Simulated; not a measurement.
# Ag6In2, r2SCAN: a self-consistent calculation at fixed positions

Program: an electronic-structure code (development build), plane waves with its own PAW datasets. The cell is a known structure type with other elements put in, at an estimated volume. It was generated, and needn't be a real material.

## Input

Lengths are in Å, energies in eV and positions fractional. Keys for the starting density, mixing and convergence are left out.

```yaml
crystal:
  lattice:
    - [5.948855, 0.0, 0.0]
    - [0.0, 4.764866, 0.0]
    - [0.0, 0.0, 5.167669]
  atoms:
    - { symbol: Ag, position: [0.0, 0.25, 0.6631] }
    - { symbol: Ag, position: [0.5, 0.25, 0.6631] }
    - { symbol: Ag, position: [0.5, 0.75, 0.3369] }
    - { symbol: Ag, position: [0.0, 0.75, 0.3369] }
    - { symbol: Ag, position: [0.25, 0.75, 0.8277] }
    - { symbol: Ag, position: [0.75, 0.25, 0.1723] }
    - { symbol: In, position: [0.25, 0.25, 0.1687] }
    - { symbol: In, position: [0.75, 0.75, 0.8313] }
kpoints:
  mp_grid: { grid: [3, 4, 4], shift: [0.0, 0.0, 0.0] }
magnetization:
  spin_polarized: false
scf:
  occupations: { method: fermi_dirac, width: 0.0169 }
  lower_state_search: "off"
hamiltonian:
  pseudopotentials: { kind: paw }
  xc: r2scan
basis:
  ecutwfc: 500
```

## Result

- Free energy: -56847.8468 eV per cell, -7105.9808 eV per atom (its zero depends on the PAW datasets)
- Energy extrapolated to zero smearing: -56847.8443 eV per cell
- Valence electrons: 140
- k-points at the start of the run: 18
- Spin: not polarised

Electrons near each atom are the smooth valence density's integral over a sphere (radii in Å: Ag 1.40, In 1.40). The spheres may overlap, only waves up to 11 Å⁻¹ are summed, and the values aren't ionic charges.

| Atom | Electrons |
|---|---|
| Ag 1 | 18.11 |
| Ag 2 | 18.11 |
| Ag 3 | 18.11 |
| Ag 4 | 18.11 |
| Ag 5 | 18.10 |
| Ag 6 | 18.10 |
| In 7 | 11.48 |
| In 8 | 11.48 |

Long-wave Fourier components of the smooth valence density, as the integral over the cell of the density times exp(-iG·r), in electrons:

| h k l | d, Å | Re | Im |
|---|---|---|---|
| 0 0 1 | 5.168 | -8.38 | 0.00 |
| 1 0 1 | 3.901 | 10.1 | 0.00 |
| 1 0 -1 | 3.901 | -10.1 | 0.00 |
| 1 1 0 | 3.719 | 11.1 | 0.00 |
| 1 -1 0 | 3.719 | -11.1 | 0.00 |
| 0 1 1 | 3.503 | 8.19 | 0.00 |
| 0 1 -1 | 3.503 | -8.19 | 0.00 |
| 1 1 1 | 3.019 | 4.50 | 0.00 |
| 1 1 -1 | 3.019 | 4.50 | 0.00 |
| 1 -1 1 | 3.019 | -4.50 | 0.00 |
| 1 -1 -1 | 3.019 | -4.50 | 0.00 |
| 2 0 0 | 2.974 | 10.1 | 0.00 |
| 0 0 2 | 2.584 | -39.9 | 0.00 |
| 2 0 1 | 2.578 | -40.0 | 0.00 |

This state isn't known to be the ground state.
